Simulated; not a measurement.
# Ca2N2Bi2S4, a composed functional: a self-consistent calculation at fixed positions

Program: an electronic-structure code (development build), plane waves with its own PAW datasets. The cell is a known structure type with other elements put in, at an estimated volume. It was generated, and needn't be a real material.

## Input

Lengths are in Å, energies in eV and positions fractional. Keys for the starting density, mixing and convergence are left out.

```yaml
crystal:
  lattice:
    - [3.962986, 0.0, 0.0]
    - [0.0, 3.962986, 0.0]
    - [0.0, 0.0, 13.421106]
  atoms:
    - { symbol: Ca, position: [0.25, 0.25, 0.1025] }
    - { symbol: Ca, position: [0.75, 0.75, 0.8975] }
    - { symbol: "N", position: [0.75, 0.25, 0.0] }
    - { symbol: "N", position: [0.25, 0.75, 0.0] }
    - { symbol: Bi, position: [0.25, 0.25, 0.6286] }
    - { symbol: Bi, position: [0.75, 0.75, 0.3714] }
    - { symbol: S, position: [0.25, 0.25, 0.379] }
    - { symbol: S, position: [0.75, 0.75, 0.621] }
    - { symbol: S, position: [0.25, 0.25, 0.811] }
    - { symbol: S, position: [0.75, 0.75, 0.189] }
kpoints:
  mp_grid: { grid: [3, 3, 1], shift: [0, 0, 0] }
magnetization:
  spin_polarized: false
scf:
  occupations: { method: fermi_dirac }
hamiltonian:
  pseudopotentials: { kind: paw }
  xc: { exchange: pbe, correlation: pbe, exx: { coeff: 0.305 } }
basis:
  ecutwfc: 420
```

## Result

The hybrid ran on the mesh above. Its free energy and density were then corrected to a 5×5×2 mesh, by adding the change that a PBE run showed between the two meshes.

- Free energy: -32809.7351 eV per cell, -3280.9735 eV per atom (its zero depends on the PAW datasets)
- Valence electrons: 84
- k-points at the start of the run: 3
- Spin: not polarised

Electrons near each atom are the smooth valence density's integral over a sphere (radii in Å: Ca 1.40, N 1.02, Bi 1.40, S 1.32). The spheres may overlap, only waves up to 11 Å⁻¹ are summed, and the values aren't ionic charges.

| Atom | Electrons |
|---|---|
| Ca 1 | 8.51 |
| Ca 2 | 8.51 |
| N 3 | 4.41 |
| N 4 | 4.41 |
| Bi 5 | 12.68 |
| Bi 6 | 12.68 |
| S 7 | 5.32 |
| S 8 | 5.32 |
| S 9 | 5.34 |
| S 10 | 5.34 |

Long-wave Fourier components of the smooth valence density, as its integral over the cell times exp(-iG·r), in electrons:

| h k l | d, Å | Re | Im |
|---|---|---|---|
| 0 0 1 | 13.421 | 1.32 | 0.00 |
| 0 0 2 | 6.711 | 5.99 | 0.00 |
| 0 0 3 | 4.474 | 16.9 | 0.00 |
| 0 1 1 | 3.801 | 7.73 | 0.00 |
| 0 1 -1 | 3.801 | -7.73 | 0.00 |
| 1 0 1 | 3.801 | 7.73 | 0.00 |
| 1 0 -1 | 3.801 | -7.73 | 0.00 |
| 0 1 2 | 3.412 | -18.7 | 0.00 |
| 0 1 -2 | 3.412 | 18.7 | 0.00 |
| 1 0 2 | 3.412 | -18.7 | 0.00 |
| 1 0 -2 | 3.412 | 18.7 | 0.00 |
| 0 0 4 | 3.355 | -26.3 | 0.00 |
| 0 1 3 | 2.966 | -6.34 | 0.00 |
| 0 1 -3 | 2.966 | 6.34 | 0.00 |

This state isn't known to be the ground state.
